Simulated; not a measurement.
# Bi2Pb2Cl6, LDA: a self-consistent calculation at fixed positions

Program: an electronic-structure code (development build), plane waves with its own PAW datasets. The cell is disordered. It was generated, and needn't be a real material.

## Input

Lengths are in Å, energies in eV and positions fractional. Keys for the starting density, mixing and convergence are left out.

```yaml
crystal:
  lattice:
    - [6.426043, -0.665338, -0.198962]
    - [0.665582, 6.491105, 1.264622]
    - [-1.474985, -0.71269, 6.728557]
  atoms:
    - { symbol: Bi, position: [0.950241, 0.111689, 0.469104] }
    - { symbol: Bi, position: [0.017946, 0.218028, 0.967047] }
    - { symbol: Pb, position: [0.526674, 0.984112, 0.078679] }
    - { symbol: Pb, position: [0.473622, 0.95756, 0.571615] }
    - { symbol: Cl, position: [0.852029, 0.695926, 0.823747] }
    - { symbol: Cl, position: [0.158295, 0.570405, 0.627474] }
    - { symbol: Cl, position: [0.557109, 0.378527, 0.759217] }
    - { symbol: Cl, position: [0.999376, 0.729216, 0.234999] }
    - { symbol: Cl, position: [0.677464, 0.436186, 0.169228] }
    - { symbol: Cl, position: [0.327345, 0.382372, 0.34448] }
kpoints:
  mp_grid: { grid: [3, 3, 3], shift: [0.5, 0.0, 0.0] }
magnetization:
  spin_polarized: false
scf:
  occupations: { method: gaussian, width: 0.0731 }
  lower_state_search: "off"
hamiltonian:
  pseudopotentials: { kind: paw }
  xc: lda
basis:
  ecutwfc: 420
```

## Result

- Free energy: -53640.4489 eV per cell, -5364.0449 eV per atom (its zero depends on the PAW datasets)
- Energy extrapolated to zero smearing: -53640.4409 eV per cell
- Valence electrons: 100
- k-points at the start of the run: 14
- Spin: not polarised

Electrons near each atom are the smooth valence density's integral over a sphere (radii in Å: Bi 1.40, Pb 1.40, Cl 1.28). The spheres may overlap, only waves up to 11 Å⁻¹ are summed, and the values aren't ionic charges.

| Atom | Electrons |
|---|---|
| Bi 1 | 12.57 |
| Bi 2 | 12.52 |
| Pb 3 | 11.78 |
| Pb 4 | 11.80 |
| Cl 5 | 6.05 |
| Cl 6 | 6.03 |
| Cl 7 | 6.06 |
| Cl 8 | 6.05 |
| Cl 9 | 6.06 |
| Cl 10 | 6.04 |

Long-wave Fourier components of the smooth valence density, as its integral over the cell times exp(-iG·r), in electrons:

| h k l | d, Å | Re | Im |
|---|---|---|---|
| 0 0 1 | 6.724 | -1.37 | -0.85 |
| 0 1 0 | 6.633 | 12.6 | -12.7 |
| 1 0 0 | 6.288 | 3.13 | 4.52 |
| 1 0 -1 | 5.236 | 0.20 | 9.69 |
| 0 1 1 | 4.879 | -5.95 | -5.66 |
| 1 1 0 | 4.582 | -7.32 | -2.81 |
| 0 1 -1 | 4.580 | -2.09 | -0.80 |
| 1 -1 0 | 4.545 | -5.54 | 8.22 |
| 1 -1 -1 | 4.198 | 1.07 | -3.22 |
| 1 0 1 | 4.140 | 0.81 | 7.22 |
| 1 1 -1 | 4.027 | -10.4 | -5.46 |
| 1 1 1 | 3.584 | -4.60 | -9.62 |
| 1 -1 1 | 3.445 | -0.92 | -6.03 |
| 0 0 2 | 3.362 | 11.4 | -7.26 |

This state isn't known to be the ground state.
